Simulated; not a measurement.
# Si2Y4, a composed functional: a self-consistent calculation at fixed positions

Program: an electronic-structure code (development build), plane waves with its own PAW datasets. The cell is a known structure type with other elements put in, at an estimated volume. It was generated, and needn't be a real material.

## Input

Lengths are in Å, energies in eV and positions fractional. Keys for the starting density, mixing and convergence are left out.

```yaml
crystal:
  lattice:
    - [2.786566, 4.826471, 0.0]
    - [-2.786566, 4.826471, 0.0]
    - [0.0, 0.0, 7.257113]
  atoms:
    - { symbol: Si, position: [0.3333, 0.3334, 0.276] }
    - { symbol: Si, position: [0.6666, 0.6667, 0.776] }
    - { symbol: "Y", position: [0.0, 0.0, 0.028] }
    - { symbol: "Y", position: [0.0, 0.0, 0.528] }
    - { symbol: "Y", position: [0.3333, 0.3334, 0.796] }
    - { symbol: "Y", position: [0.6666, 0.6667, 0.296] }
kpoints:
  mp_grid: { grid: [2, 2, 2], shift: [0, 0, 0] }
magnetization:
  spin_polarized: false
scf:
  occupations: { method: fermi_dirac }
hamiltonian:
  pseudopotentials: { kind: paw }
  xc:
    exchange: pbe
    correlation: pbe
    exx: [{ coeff: 0.324, omega: 0.518 }, { coeff: 0.083 }]
basis:
  ecutwfc: 420
```

## Result

The hybrid ran on the mesh above. Its free energy and density were then corrected to a 4×4×3 mesh, by adding the change that a PBE run showed between the two meshes.

- Free energy: -16680.2915 eV per cell, -2780.0486 eV per atom (its zero depends on the PAW datasets)
- Valence electrons: 52
- k-points at the start of the run: 6
- Spin: not polarised

Electrons near each atom are the smooth valence density's integral over a sphere (radii in Å: Si 1.40, Y 1.40). The spheres may overlap, only waves up to 11 Å⁻¹ are summed, and the values aren't ionic charges.

| Atom | Electrons |
|---|---|
| Si 1 | 2.87 |
| Si 2 | 2.87 |
| Y 3 | 8.68 |
| Y 4 | 8.68 |
| Y 5 | 8.67 |
| Y 6 | 8.67 |

Long-wave Fourier components of the smooth valence density, as its integral over the cell times exp(-iG·r), in electrons:

| h k l | d, Å | Re | Im |
|---|---|---|---|
| 0 1 0 | 4.827 | 5.29 | 0.00 |
| 1 0 0 | 4.827 | 5.29 | 0.00 |
| 1 1 0 | 4.827 | 5.30 | 0.00 |
| 0 1 1 | 4.019 | 7.86 | -2.80 |
| 0 1 -1 | 4.019 | -7.87 | -2.80 |
| 1 0 1 | 4.019 | 7.87 | -2.80 |
| 1 0 -1 | 4.019 | -7.86 | -2.80 |
| 1 1 1 | 4.019 | -7.87 | 2.80 |
| 1 1 -1 | 4.019 | 7.87 | 2.80 |
| 0 0 2 | 3.629 | -2.14 | 3.71 |
| 0 1 2 | 2.900 | 14.2 | -6.37 |
| 0 1 -2 | 2.900 | 14.2 | 6.37 |
| 1 0 2 | 2.900 | 14.2 | -6.37 |
| 1 0 -2 | 2.900 | 14.2 | 6.37 |

This state isn't known to be the ground state.
